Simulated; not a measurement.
# F6RuPt, PBE +U with spin-orbit coupling: a self-consistent calculation at fixed positions

Program: an electronic-structure code (development build), plane waves with its own PAW datasets. The cell is a known structure type with other elements put in, then strained and with its atoms displaced. It was generated, and needn't be a real material.

## Input

Lengths are in Å, energies in eV and positions fractional. Keys for the starting density, mixing and convergence are left out.

```yaml
crystal:
  lattice:
    - [5.041089, 0.110242, -0.020369]
    - [-2.425072, 4.221705, 0.032713]
    - [-2.50812, 1.395263, 4.803218]
  atoms:
    - { symbol: F, position: [0.261237, 0.093909, 0.784102] }
    - { symbol: F, position: [0.912627, 0.37268, 0.783793] }
    - { symbol: F, position: [0.628754, 0.756743, 0.786635] }
    - { symbol: F, position: [0.754987, 0.916606, 0.211515] }
    - { symbol: F, position: [0.078066, 0.61443, 0.210771] }
    - { symbol: F, position: [0.366371, 0.246706, 0.206963] }
    - { symbol: Ru, position: [0.500955, 0.50412, 0.50373], spin: 2, spin_axis: [-0.44825, 0.24936, 0.85843] }
    - { symbol: Pt, position: [0.998528, 0.007142, 0.002676] }
kpoints:
  mp_grid: { grid: [4, 5, 4], shift: [0.0, 0.5, 0.0] }
magnetization:
  noncollinear: true
  spin_orbit: true
scf:
  occupations: { method: fermi_dirac }
hamiltonian:
  pseudopotentials: { kind: paw_fr }
  xc: pbe
  hubbard:
    projectors: all-electron-ortho-atomic
    sites: [{ species: Ru, l: d, u_eff: 0.56 }]
basis:
  ecutwfc: 420
```

## Result

- Free energy: -23279.7302 eV per cell, -2909.9663 eV per atom (its zero depends on the PAW datasets)
- Energy extrapolated to zero smearing: -23279.7238 eV per cell
- Valence electrons: 76
- k-points at the start of the run: 80
- Spin: spinor wavefunctions
- Total spin moment of the cell: about (0.0, 0.0, 0.0) μB

Electrons near each atom are the smooth valence density's integral over a sphere (radii in Å: F 0.96, Ru 1.40, Pt 1.40). The spheres may overlap, only waves up to 11 Å⁻¹ are summed, and the values aren't ionic charges. The spin moments are the program's own, under a smooth weight round each atom that overlaps its neighbours', so an atom can show some of a neighbour's spin and they needn't add up to the total.

| Atom | Electrons | Spin moment (x, y, z), μB |
|---|---|---|
| F 1 | 6.71 | 0.00, 0.00, 0.00 |
| F 2 | 6.84 | 0.00, 0.00, 0.00 |
| F 3 | 6.77 | 0.00, 0.00, 0.00 |
| F 4 | 6.78 | 0.00, 0.00, 0.00 |
| F 5 | 6.76 | 0.00, 0.00, 0.00 |
| F 6 | 6.79 | 0.00, 0.00, 0.00 |
| Ru 7 | 14.76 | 0.00, 0.00, 0.01 |
| Pt 8 | 18.46 | 0.00, 0.00, 0.00 |

Eigenvalues of the Hubbard occupation matrices (spin and orbital together):

- Ru 7 4d: 0.21 0.21 0.21 0.21 0.95 0.95 0.97 0.97 0.99 0.99

Long-wave Fourier components of the smooth valence density, as its integral over the cell times exp(-iG·r), in electrons:

| h k l | d, Å | Re | Im |
|---|---|---|---|
| 0 0 1 | 4.785 | 10.4 | 0.22 |
| 1 0 0 | 4.227 | 3.41 | 0.38 |
| 1 -1 -1 | 4.096 | 3.07 | 0.73 |
| 0 1 0 | 4.084 | 3.21 | -0.98 |
| 1 0 -1 | 3.771 | 26.7 | 1.36 |
| 0 1 1 | 3.689 | 26.3 | -1.21 |
| 1 -1 0 | 3.642 | 26.2 | 1.11 |
| 1 0 1 | 2.785 | 16.8 | -1.18 |
| 1 -1 -2 | 2.761 | 17.1 | 1.43 |
| 0 1 -1 | 2.734 | 16.6 | -0.64 |
| 1 1 0 | 2.528 | 1.58 | -0.35 |
| 2 -1 -1 | 2.519 | 3.65 | 1.52 |
| 1 -2 -1 | 2.434 | 2.66 | 1.90 |
| 1 0 -2 | 2.411 | 0.40 | 0.15 |

This state isn't known to be the ground state.
